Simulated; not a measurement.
# Li2V2O4, r2SCAN +U: a self-consistent calculation at fixed positions

Program: an electronic-structure code (development build), plane waves with its own PAW datasets. The cell is a known structure type with other elements put in, at an estimated volume. It was generated, and needn't be a real material.

## Input

Lengths are in Å, energies in eV and positions fractional. Keys for the starting density, mixing and convergence are left out.

```yaml
crystal:
  lattice:
    - [0.77961355, -2.78006792, 0.0]
    - [0.0, 2.99868671, -4.93499073]
    - [4.56702018, 2.78006792, 0.0]
  atoms:
    - { symbol: Li, position: [0.0, 0.0, 0.0] }
    - { symbol: Li, position: [0.0, 0.5, 0.0] }
    - { symbol: V, position: [0.5, 0.25, 0.5], spin: 2.0 }
    - { symbol: V, position: [0.5, 0.75, 0.5], spin: 2.0 }
    - { symbol: O, position: [0.222, 0.389, 0.666] }
    - { symbol: O, position: [0.222, 0.889, 0.666] }
    - { symbol: O, position: [0.778, 0.111, 0.334] }
    - { symbol: O, position: [0.778, 0.611, 0.334] }
kpoints:
  mp_grid: { grid: [7, 4, 4], shift: [0.5, 0.5, 0.5] }
magnetization:
  spin_polarized: true
scf:
  occupations: { method: fermi_dirac }
hamiltonian:
  pseudopotentials: { kind: paw }
  xc: r2scan
  hubbard:
    projectors: all-electron-ortho-atomic
    sites: [{ species: V, l: d, u_eff: 5.6 }]
basis:
  ecutwfc: 500
```

## Result

- Free energy: -8517.8703 eV per cell, -1064.7338 eV per atom (its zero depends on the PAW datasets)
- Energy extrapolated to zero smearing: -8517.8703 eV per cell
- Valence electrons: 56
- k-points at the start of the run: 56
- Spin: collinear
- Total spin moment of the cell: about 4.0 μB

Electrons near each atom are the smooth valence density's integral over a sphere (radii in Å: Li 1.40, V 1.40, O 0.95). The spheres may overlap, only waves up to 11 Å⁻¹ are summed, and the values aren't ionic charges. The spin moments are the program's own, from other spheres that don't overlap.

| Atom | Electrons | Spin moment, μB |
|---|---|---|
| Li 1 | 2.67 | 0.00 |
| Li 2 | 2.67 | 0.00 |
| V 3 | 14.24 | 1.47 |
| V 4 | 14.24 | 1.47 |
| O 5 | 5.98 | 0.02 |
| O 6 | 5.98 | 0.02 |
| O 7 | 5.98 | 0.02 |
| O 8 | 5.98 | 0.02 |

Long-wave Fourier components of the smooth valence density, as its integral over the cell times exp(-iG·r), in electrons:

| h k l | d, Å | Re | Im |
|---|---|---|---|
| 0 0 1 | 5.080 | -28.0 | 0.00 |
| 0 0 2 | 2.540 | 9.85 | 0.00 |
| 1 -2 -1 | 2.467 | -8.16 | 0.00 |
| 1 0 0 | 2.467 | -8.16 | 0.00 |
| 0 2 0 | 2.467 | -8.02 | 0.00 |
| 0 2 1 | 2.376 | 2.74 | 0.00 |
| 1 0 -1 | 2.376 | 2.67 | 0.00 |
| 1 -2 0 | 2.376 | 2.67 | 0.00 |
| 1 -2 -2 | 2.091 | 25.4 | 0.00 |
| 1 0 1 | 2.091 | 25.4 | 0.00 |
| 0 2 -1 | 2.091 | 24.9 | 0.00 |
| 0 2 2 | 1.933 | 0.80 | 0.00 |
| 1 0 -2 | 1.933 | 0.94 | 0.00 |
| 1 -2 1 | 1.933 | 0.94 | 0.00 |

This state isn't known to be the ground state.
